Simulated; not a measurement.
# Mg6Cl4, PBE0: a self-consistent calculation at fixed positions

Program: an electronic-structure code (development build), plane waves with its own PAW datasets. The cell is a known structure type with other elements put in, then strained and with its atoms displaced. It was generated, and needn't be a real material.

## Input

Lengths are in Å, energies in eV and positions fractional. Keys for the starting density, mixing and convergence are left out.

```yaml
crystal:
  lattice:
    - [5.925284, 0.013154, -0.100489]
    - [0.013154, 5.967876, 0.086709]
    - [-0.100489, 0.086709, 6.204471]
  atoms:
    - { symbol: Mg, position: [0.991166, 0.493099, 0.505062] }
    - { symbol: Mg, position: [0.005796, 0.509716, 0.005429] }
    - { symbol: Mg, position: [0.500487, 0.999643, 0.507691] }
    - { symbol: Mg, position: [0.001144, 0.994787, 0.493056] }
    - { symbol: Mg, position: [0.493851, 0.008414, 7.7e-05] }
    - { symbol: Mg, position: [0.498847, 0.509141, 0.983625] }
    - { symbol: Cl, position: [0.255789, 0.25379, 0.251112] }
    - { symbol: Cl, position: [0.25515, 0.742166, 0.751097] }
    - { symbol: Cl, position: [0.760541, 0.741888, 0.254471] }
    - { symbol: Cl, position: [0.741214, 0.254833, 0.751081] }
kpoints:
  mp_grid: { grid: [2, 2, 2], shift: [0, 0, 0] }
magnetization:
  spin_polarized: false
scf:
  occupations: { method: fermi_dirac, width: 0.0112 }
hamiltonian:
  pseudopotentials: { kind: paw }
  xc: pbe0
basis:
  ecutwfc: 420
```

## Result

The hybrid ran on the mesh above. Its free energy and density were then corrected to a 3×3×3 mesh, by adding the change that a PBE run showed between the two meshes.

- Free energy: -15866.6355 eV per cell, -1586.6636 eV per atom (its zero depends on the PAW datasets)
- Valence electrons: 88
- k-points at the start of the run: 8
- Spin: not polarised

Electrons near each atom are the smooth valence density's integral over a sphere (radii in Å: Mg 1.40, Cl 1.28). The spheres may overlap, only waves up to 11 Å⁻¹ are summed, and the values aren't ionic charges.

| Atom | Electrons |
|---|---|
| Mg 1 | 8.95 |
| Mg 2 | 8.94 |
| Mg 3 | 8.93 |
| Mg 4 | 8.94 |
| Mg 5 | 8.92 |
| Mg 6 | 8.99 |
| Cl 7 | 6.30 |
| Cl 8 | 6.33 |
| Cl 9 | 6.31 |
| Cl 10 | 6.30 |

Long-wave Fourier components of the smooth valence density, as its integral over the cell times exp(-iG·r), in electrons:

| h k l | d, Å | Re | Im |
|---|---|---|---|
| 0 0 1 | 6.200 | -0.17 | 0.94 |
| 0 1 0 | 5.966 | -0.85 | 0.45 |
| 1 0 0 | 5.923 | -0.36 | -0.26 |
| 0 1 1 | 4.362 | -16.3 | -0.29 |
| 1 0 -1 | 4.356 | -16.3 | 0.97 |
| 0 1 -1 | 4.239 | -16.1 | 1.33 |
| 1 1 0 | 4.214 | -16.1 | 0.45 |
| 1 0 1 | 4.213 | -16.2 | -3.32 |
| 1 -1 0 | 4.192 | -16.1 | -1.39 |
| 1 -1 -1 | 3.546 | 0.38 | 16.4 |
| 1 1 -1 | 3.491 | -0.09 | -15.4 |
| 1 1 1 | 3.480 | 0.37 | 17.4 |
| 1 -1 1 | 3.405 | -0.78 | -15.8 |
| 0 0 2 | 3.100 | 27.9 | 0.87 |

This state isn't known to be the ground state.
